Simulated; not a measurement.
# In4Sb4, PBE: a self-consistent calculation at fixed positions

Program: an electronic-structure code (development build), plane waves with its own PAW datasets. The cell is a crystal's, with a point defect. It was generated, and needn't be a real material.

## Input

Lengths are in Å, energies in eV and positions fractional. Keys for the starting density, mixing and convergence are left out.

```yaml
crystal:
  lattice:
    - [-3.138484, 3.17748, 6.324298]
    - [3.174557, -3.053158, 6.280174]
    - [3.188731, 3.14753, 0.040099]
  atoms:
    - { symbol: In, position: [0.006299, 0.007594, 0.96501] }
    - { symbol: Sb, position: [0.999076, 0.496499, 0.50107] }
    - { symbol: In, position: [0.529759, 0.992356, 0.52277] }
    - { symbol: In, position: [0.493377, 0.505865, 0.958541] }
    - { symbol: Sb, position: [0.108013, 0.132527, 0.553895] }
    - { symbol: Sb, position: [0.142957, 0.649999, 0.02993] }
    - { symbol: Sb, position: [0.629678, 0.106942, 0.048921] }
    - { symbol: In, position: [0.636165, 0.606987, 0.466038] }
kpoints:
  mp_grid: { grid: [3, 3, 4], shift: [0.5, 0.5, 0.5] }
magnetization:
  spin_polarized: false
scf:
  occupations: { method: fermi_dirac }
  lower_state_search: "off"
hamiltonian:
  pseudopotentials: { kind: paw }
  xc: pbe
basis:
  ecutwfc: 420
```

## Result

- Free energy: -48325.4560 eV per cell, -6040.6820 eV per atom (its zero depends on the PAW datasets)
- Energy extrapolated to zero smearing: -48325.4058 eV per cell
- Valence electrons: 112
- k-points at the start of the run: 18
- Spin: not polarised

Electrons near each atom are the smooth valence density's integral over a sphere (radii in Å: In 1.40, Sb 1.40). The spheres may overlap, only waves up to 11 Å⁻¹ are summed, and the values aren't ionic charges.

| Atom | Electrons |
|---|---|
| In 1 | 11.83 |
| Sb 2 | 13.22 |
| In 3 | 11.62 |
| In 4 | 11.64 |
| Sb 5 | 13.41 |
| Sb 6 | 13.27 |
| Sb 7 | 13.31 |
| In 8 | 11.64 |

Long-wave Fourier components of the smooth valence density, as its integral over the cell times exp(-iG·r), in electrons:

| h k l | d, Å | Re | Im |
|---|---|---|---|
| 1 0 0 | 7.288 | 3.86 | 0.97 |
| 0 1 0 | 7.219 | 0.72 | -0.05 |
| 1 1 0 | 6.301 | 1.96 | 1.50 |
| 0 0 1 | 4.480 | -0.35 | 2.28 |
| 1 -1 0 | 4.434 | -3.05 | 4.41 |
| 0 1 1 | 3.843 | 7.03 | 7.03 |
| 1 0 -1 | 3.817 | -8.44 | -6.97 |
| 1 0 1 | 3.816 | 0.33 | -0.21 |
| 2 1 0 | 3.811 | 1.07 | -10.8 |
| 1 2 0 | 3.782 | -4.62 | 5.15 |
| 0 1 -1 | 3.771 | 0.34 | 0.31 |
| 1 1 1 | 3.683 | 43.5 | 39.1 |
| 2 0 0 | 3.644 | 33.9 | -42.1 |
| 1 1 -1 | 3.620 | 30.1 | 33.3 |

This state isn't known to be the ground state.
